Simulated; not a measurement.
# Dy2Rh4, r2SCAN +U: a self-consistent calculation at fixed positions

Program: an electronic-structure code (development build), plane waves with its own PAW datasets. The cell matches entry 1524819 of the Crystallography Open Database, at 1.024 times its volume per atom.

## Input

Lengths are in Å, energies in eV and positions fractional. Keys for the starting density, mixing and convergence are left out.

```yaml
crystal:
  lattice:
    - [0.0, 3.75289757, 3.75289757]
    - [3.75289757, 0.0, 3.75289757]
    - [3.75289757, 3.75289757, 0.0]
  atoms:
    - { symbol: Dy, position: [0.0, 0.0, 0.0], spin: 5.0 }
    - { symbol: Dy, position: [0.25, 0.25, 0.25], spin: 5.0 }
    - { symbol: Rh, position: [0.625, 0.625, 0.625], spin: 1.0 }
    - { symbol: Rh, position: [0.125, 0.625, 0.625], spin: 1.0 }
    - { symbol: Rh, position: [0.625, 0.625, 0.125], spin: 1.0 }
    - { symbol: Rh, position: [0.625, 0.125, 0.625], spin: 1.0 }
kpoints:
  mp_grid: { grid: [4, 4, 4], shift: [0.0, 0.0, 0.0] }
magnetization:
  spin_polarized: true
scf:
  occupations: { method: fermi_dirac }
hamiltonian:
  pseudopotentials: { kind: paw }
  xc: r2scan
  hubbard:
    projectors: all-electron-ortho-atomic
    sites: [{ species: Dy, l: f, u: 6.2, j: 0.77 }]
basis:
  ecutwfc: 500
```

## Result

- Free energy: -46902.1285 eV per cell, -7817.0214 eV per atom (its zero depends on the PAW datasets)
- Energy extrapolated to zero smearing: -46902.0563 eV per cell
- Valence electrons: 108
- k-points at the start of the run: 36 (the crystal's symmetry wasn't imposed)
- Spin: collinear
- Total spin moment of the cell: about 9.9 μB

Electrons near each atom are the smooth valence density's integral over a sphere (radii in Å: Dy 1.40, Rh 1.40). The spheres may overlap, only waves up to 11 Å⁻¹ are summed, and the values aren't ionic charges. The spin moments are the program's own, from other spheres that don't overlap.

| Atom | Electrons | Spin moment, μB |
|---|---|---|
| Dy 1 | 17.80 | 5.11 |
| Dy 2 | 17.80 | 5.11 |
| Rh 3 | 16.45 | -0.14 |
| Rh 4 | 16.45 | -0.14 |
| Rh 5 | 16.45 | -0.14 |
| Rh 6 | 16.45 | -0.13 |

Long-wave Fourier components of the smooth valence density, as its integral over the cell times exp(-iG·r), in electrons:

| h k l | d, Å | Re | Im |
|---|---|---|---|
| 0 0 1 | 4.333 | -3.67 | 3.67 |
| 0 1 0 | 4.333 | -3.67 | 3.67 |
| 1 0 0 | 4.333 | -3.67 | 3.67 |
| 1 1 1 | 4.333 | -3.67 | -3.67 |
| 0 1 -1 | 2.654 | 22.5 | 0.00 |
| 1 0 -1 | 2.654 | 22.5 | 0.00 |
| 1 1 2 | 2.654 | 22.5 | 0.00 |
| 1 2 1 | 2.654 | 22.5 | 0.00 |
| 1 -1 0 | 2.654 | 22.5 | 0.00 |
| 2 1 1 | 2.654 | 22.5 | 0.00 |
| 0 1 2 | 2.263 | 21.0 | 21.0 |
| 0 2 1 | 2.263 | 21.1 | 21.1 |
| 1 0 2 | 2.263 | 21.0 | 21.0 |
| 1 2 2 | 2.263 | 21.0 | -21.0 |

This state isn't known to be the ground state. An open f shell has many self-consistent states, and a run often ends in a higher one.
